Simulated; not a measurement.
# Er2As2N8, PBE: a self-consistent calculation at fixed positions

Program: an electronic-structure code (development build), plane waves with its own PAW datasets. The cell is disordered. It was generated, and needn't be a real material.

## Input

Lengths are in Å, energies in eV and positions fractional. Keys for the starting density, mixing and convergence are left out.

```yaml
crystal:
  lattice:
    - [4.984781, -0.247576, 0.561356]
    - [0.604337, 5.32631, 0.091144]
    - [0.983046, 1.214473, 6.452984]
  atoms:
    - { symbol: Er, position: [0.644519, 0.256734, 0.598616] }
    - { symbol: Er, position: [0.401538, 0.981043, 0.248702] }
    - { symbol: As, position: [0.854486, 0.774777, 0.4645] }
    - { symbol: As, position: [0.883077, 0.322868, 0.056927] }
    - { symbol: "N", position: [0.534885, 0.597998, 0.035275] }
    - { symbol: "N", position: [0.184928, 0.027337, 0.912169] }
    - { symbol: "N", position: [0.458545, 0.77362, 0.711014] }
    - { symbol: "N", position: [0.07936, 0.691567, 0.773752] }
    - { symbol: "N", position: [0.325149, 0.384166, 0.944702] }
    - { symbol: "N", position: [0.1462, 0.07808, 0.631292] }
    - { symbol: "N", position: [0.084894, 0.6088, 0.16941] }
    - { symbol: "N", position: [0.863184, 0.82465, 0.005253] }
kpoints:
  mp_grid: { grid: [4, 4, 3], shift: [0.0, 0.5, 0.5] }
magnetization:
  spin_polarized: false
scf:
  occupations: { method: fermi_dirac }
  lower_state_search: "off"
hamiltonian:
  pseudopotentials: { kind: paw }
  xc: pbe
basis:
  ecutwfc: 420
```

## Result

- Free energy: -36935.7841 eV per cell, -3077.9820 eV per atom (its zero depends on the PAW datasets)
- Energy extrapolated to zero smearing: -36935.2025 eV per cell
- Valence electrons: 114
- k-points at the start of the run: 24
- Spin: not polarised

Electrons near each atom are the smooth valence density's integral over a sphere (radii in Å: Er 1.40, As 1.40, N 1.02). The spheres may overlap, only waves up to 11 Å⁻¹ are summed, and the values aren't ionic charges.

| Atom | Electrons |
|---|---|
| Er 1 | 19.90 |
| Er 2 | 19.94 |
| As 3 | 13.99 |
| As 4 | 13.93 |
| N 5 | 4.41 |
| N 6 | 4.44 |
| N 7 | 4.36 |
| N 8 | 4.32 |
| N 9 | 4.48 |
| N 10 | 4.44 |
| N 11 | 4.42 |
| N 12 | 4.42 |

Long-wave Fourier components of the smooth valence density, as its integral over the cell times exp(-iG·r), in electrons:

| h k l | d, Å | Re | Im |
|---|---|---|---|
| 0 0 1 | 6.297 | -0.54 | -4.80 |
| 0 1 0 | 5.236 | 13.1 | -3.42 |
| 1 0 0 | 4.867 | -4.91 | 9.94 |
| 0 1 1 | 4.507 | -2.27 | -12.9 |
| 1 0 1 | 4.391 | 3.39 | -12.0 |
| 0 1 -1 | 3.671 | -19.0 | 6.98 |
| 1 1 1 | 3.654 | -13.0 | 3.27 |
| 1 1 0 | 3.587 | -2.33 | -3.70 |
| 1 -1 0 | 3.543 | -18.8 | -21.4 |
| 1 0 -1 | 3.471 | 14.2 | -15.6 |
| 0 0 2 | 3.148 | 9.29 | -20.2 |
| 1 -1 1 | 3.134 | -1.74 | 25.7 |
| 1 -1 -1 | 3.043 | -1.23 | 4.46 |
| 1 0 2 | 2.989 | 29.7 | 32.8 |

This state isn't known to be the ground state.
